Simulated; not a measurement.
# Zn3Ca, PBE: a self-consistent calculation at fixed positions

Program: an electronic-structure code (development build), plane waves with its own PAW datasets. The cell is a known structure type with other elements put in, then strained and with its atoms displaced. It was generated, and needn't be a real material.

## Input

Lengths are in Å, energies in eV and positions fractional. Keys for the starting density, mixing and convergence are left out.

```yaml
crystal:
  lattice:
    - [4.067226, 0.062942, 0.030794]
    - [0.062942, 4.110845, -0.073565]
    - [0.030794, -0.073565, 4.162112]
  atoms:
    - { symbol: Zn, position: [0.069814, 0.49842, 0.512068] }
    - { symbol: Zn, position: [0.4901, 0.005677, 0.496891] }
    - { symbol: Zn, position: [0.483251, 0.50442, 0.996884] }
    - { symbol: Ca, position: [0.982709, 0.974609, 0.041678] }
kpoints:
  mp_grid: { grid: [5, 5, 4], shift: [0.0, 0.0, 0.0] }
magnetization:
  spin_polarized: false
scf:
  occupations: { method: fermi_dirac }
  lower_state_search: "off"
hamiltonian:
  pseudopotentials: { kind: paw }
  xc: pbe
basis:
  ecutwfc: 420
```

## Result

- Free energy: -11773.8612 eV per cell, -2943.4653 eV per atom (its zero depends on the PAW datasets)
- Energy extrapolated to zero smearing: -11773.8223 eV per cell
- Valence electrons: 46
- k-points at the start of the run: 51
- Spin: not polarised

Electrons near each atom are the smooth valence density's integral over a sphere (radii in Å: Zn 1.40, Ca 1.40). The spheres may overlap, only waves up to 11 Å⁻¹ are summed, and the values aren't ionic charges.

| Atom | Electrons |
|---|---|
| Zn 1 | 11.30 |
| Zn 2 | 11.27 |
| Zn 3 | 11.26 |
| Ca 4 | 8.70 |

Long-wave Fourier components of the smooth valence density, as its integral over the cell times exp(-iG·r), in electrons:

| h k l | d, Å | Re | Im |
|---|---|---|---|
| 0 0 1 | 4.160 | -2.90 | -1.12 |
| 0 1 0 | 4.107 | -2.78 | 0.96 |
| 1 0 0 | 4.065 | -3.58 | -4.99 |
| 0 1 -1 | 2.977 | -3.31 | 3.87 |
| 1 1 0 | 2.936 | -2.28 | 5.33 |
| 1 0 1 | 2.931 | -1.77 | 2.90 |
| 1 0 -1 | 2.885 | -2.61 | 4.51 |
| 0 1 1 | 2.872 | -2.84 | -0.89 |
| 1 -1 0 | 2.845 | -2.04 | 3.56 |
| 1 1 -1 | 2.415 | 25.4 | 0.23 |
| 1 -1 1 | 2.389 | 25.0 | -3.03 |
| 1 1 1 | 2.382 | 25.3 | -2.42 |
| 1 -1 -1 | 2.310 | 24.9 | -0.30 |
| 0 0 2 | 2.080 | 22.9 | -2.39 |

This state isn't known to be the ground state.
